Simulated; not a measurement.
# Si4Nd2, PBE: a self-consistent calculation at fixed positions

Program: an electronic-structure code (development build), plane waves with its own PAW datasets. The cell is strained, with displaced atoms. It was generated, and needn't be a real material.

## Input

Lengths are in Å, energies in eV and positions fractional. Keys for the starting density, mixing and convergence are left out.

```yaml
crystal:
  lattice:
    - [0.028739, 4.096947, -0.003185]
    - [4.081502, 0.028739, -0.056609]
    - [2.148482, 2.068095, -6.98969]
  atoms:
    - { symbol: Si, position: [0.433759, 0.415054, 0.164859] }
    - { symbol: Si, position: [0.15223, 0.642074, 0.683151] }
    - { symbol: Si, position: [0.384909, 0.805665, 0.330482] }
    - { symbol: Si, position: [0.585144, 0.598406, 0.825148] }
    - { symbol: Nd, position: [0.00175, 0.011928, 0.001612] }
    - { symbol: Nd, position: [0.758198, 0.272362, 0.484104] }
kpoints:
  mp_grid: { grid: [5, 5, 3], shift: [0.5, 0.0, 0.5] }
magnetization:
  spin_polarized: true
scf:
  occupations: { method: fermi_dirac }
hamiltonian:
  pseudopotentials: { kind: paw }
  xc: pbe
basis:
  ecutwfc: 420
```

## Result

- Free energy: -17208.6422 eV per cell, -2868.1070 eV per atom (its zero depends on the PAW datasets)
- Energy extrapolated to zero smearing: -17208.4899 eV per cell
- Valence electrons: 44
- k-points at the start of the run: 38
- Spin: collinear
- Total spin moment of the cell: about 0.0 μB

Electrons near each atom are the smooth valence density's integral over a sphere (radii in Å: Si 1.40, Nd 1.40). The spheres may overlap, only waves up to 11 Å⁻¹ are summed, and the values aren't ionic charges. The spin moments are the program's own, from other spheres that don't overlap.

| Atom | Electrons | Spin moment, μB |
|---|---|---|
| Si 1 | 3.66 | 0.00 |
| Si 2 | 3.65 | 0.00 |
| Si 3 | 3.63 | 0.00 |
| Si 4 | 3.68 | 0.00 |
| Nd 5 | 11.68 | -3.18 |
| Nd 6 | 11.67 | 3.18 |

Long-wave Fourier components of the smooth valence density, as its integral over the cell times exp(-iG·r), in electrons:

| h k l | d, Å | Re | Im |
|---|---|---|---|
| 0 0 1 | 6.958 | 0.30 | -1.10 |
| 0 1 1 | 3.944 | 6.10 | 4.88 |
| 1 0 1 | 3.931 | 6.58 | -5.29 |
| 1 0 0 | 3.929 | 5.44 | 6.02 |
| 0 1 0 | 3.887 | 3.67 | -5.84 |
| 0 0 2 | 3.479 | 11.8 | 1.47 |
| 0 1 2 | 3.106 | 7.21 | -7.83 |
| 1 0 2 | 3.072 | 5.89 | 6.24 |
| 1 0 -1 | 3.069 | 5.59 | -7.29 |
| 0 1 -1 | 3.023 | 8.30 | 6.05 |
| 1 1 1 | 2.911 | 0.01 | -0.20 |
| 1 -1 0 | 2.871 | 0.14 | 0.35 |
| 1 1 2 | 2.705 | 12.9 | -0.64 |
| 1 -1 -1 | 2.671 | 12.2 | 0.25 |

This state isn't known to be the ground state. An open f shell has many self-consistent states, and a run often ends in a higher one.
